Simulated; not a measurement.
# Ta2As2Mg, HSE06 with spin-orbit coupling: a self-consistent calculation at fixed positions

Program: an electronic-structure code (development build), plane waves with its own PAW datasets. The cell is a known structure type with other elements put in, at an estimated volume. It was generated, and needn't be a real material.

## Input

Lengths are in Å, energies in eV and positions fractional. Keys for the starting density, mixing and convergence are left out.

```yaml
crystal:
  lattice:
    - [3.979327, 0.0, 0.0]
    - [-1.989663, 3.446201, 0.0]
    - [0.0, 0.0, 6.854529]
  atoms:
    - { symbol: Ta, position: [0.33333, 0.66667, 0.3773] }
    - { symbol: Ta, position: [0.66667, 0.33333, 0.6227] }
    - { symbol: As, position: [0.33333, 0.66667, 0.7346] }
    - { symbol: As, position: [0.66667, 0.33333, 0.2654] }
    - { symbol: Mg, position: [0.0, 0.0, 0.0] }
kpoints:
  mp_grid: { grid: [3, 3, 2], shift: [0, 0, 0] }
magnetization:
  noncollinear: true
  spin_orbit: true
scf:
  occupations: { method: fermi_dirac }
hamiltonian:
  pseudopotentials: { kind: paw_fr }
  xc: hse06
basis:
  ecutwfc: 420
```

## Result

The hybrid ran on the mesh above. Its free energy and density were then corrected to a 5×5×3 mesh, by adding the change that a PBE run showed between the two meshes.

- Free energy: -31512.8342 eV per cell, -6302.5668 eV per atom (its zero depends on the PAW datasets)
- Valence electrons: 66
- k-points at the start of the run: 6
- Spin: spinor wavefunctions, with every site's spin moment under 0.01 μB

Electrons near each atom are the smooth valence density's integral over a sphere (radii in Å: Ta 1.40, As 1.40, Mg 1.40). The spheres may overlap, only waves up to 11 Å⁻¹ are summed, and the values aren't ionic charges.

| Atom | Electrons |
|---|---|
| Ta 1 | 11.66 |
| Ta 2 | 11.66 |
| As 3 | 14.81 |
| As 4 | 14.81 |
| Mg 5 | 8.73 |

Long-wave Fourier components of the smooth valence density, as its integral over the cell times exp(-iG·r), in electrons:

| h k l | d, Å | Re | Im |
|---|---|---|---|
| 0 0 1 | 6.854 | -9.74 | 0.00 |
| 0 1 0 | 3.446 | -11.3 | 0.00 |
| 1 -1 0 | 3.446 | -11.3 | 0.00 |
| 1 0 0 | 3.446 | -11.3 | 0.00 |
| 0 0 2 | 3.427 | -13.4 | 0.00 |
| 0 1 1 | 3.079 | 3.48 | 0.00 |
| 0 1 -1 | 3.079 | 22.5 | 0.00 |
| 1 0 1 | 3.079 | 22.5 | 0.00 |
| 1 0 -1 | 3.079 | 3.48 | 0.00 |
| 1 -1 1 | 3.079 | 3.48 | 0.00 |
| 1 -1 -1 | 3.079 | 22.5 | 0.00 |
| 0 1 2 | 2.430 | 9.08 | 0.00 |
| 0 1 -2 | 2.430 | 20.2 | 0.00 |
| 1 0 2 | 2.430 | 20.2 | 0.00 |

This state isn't known to be the ground state.
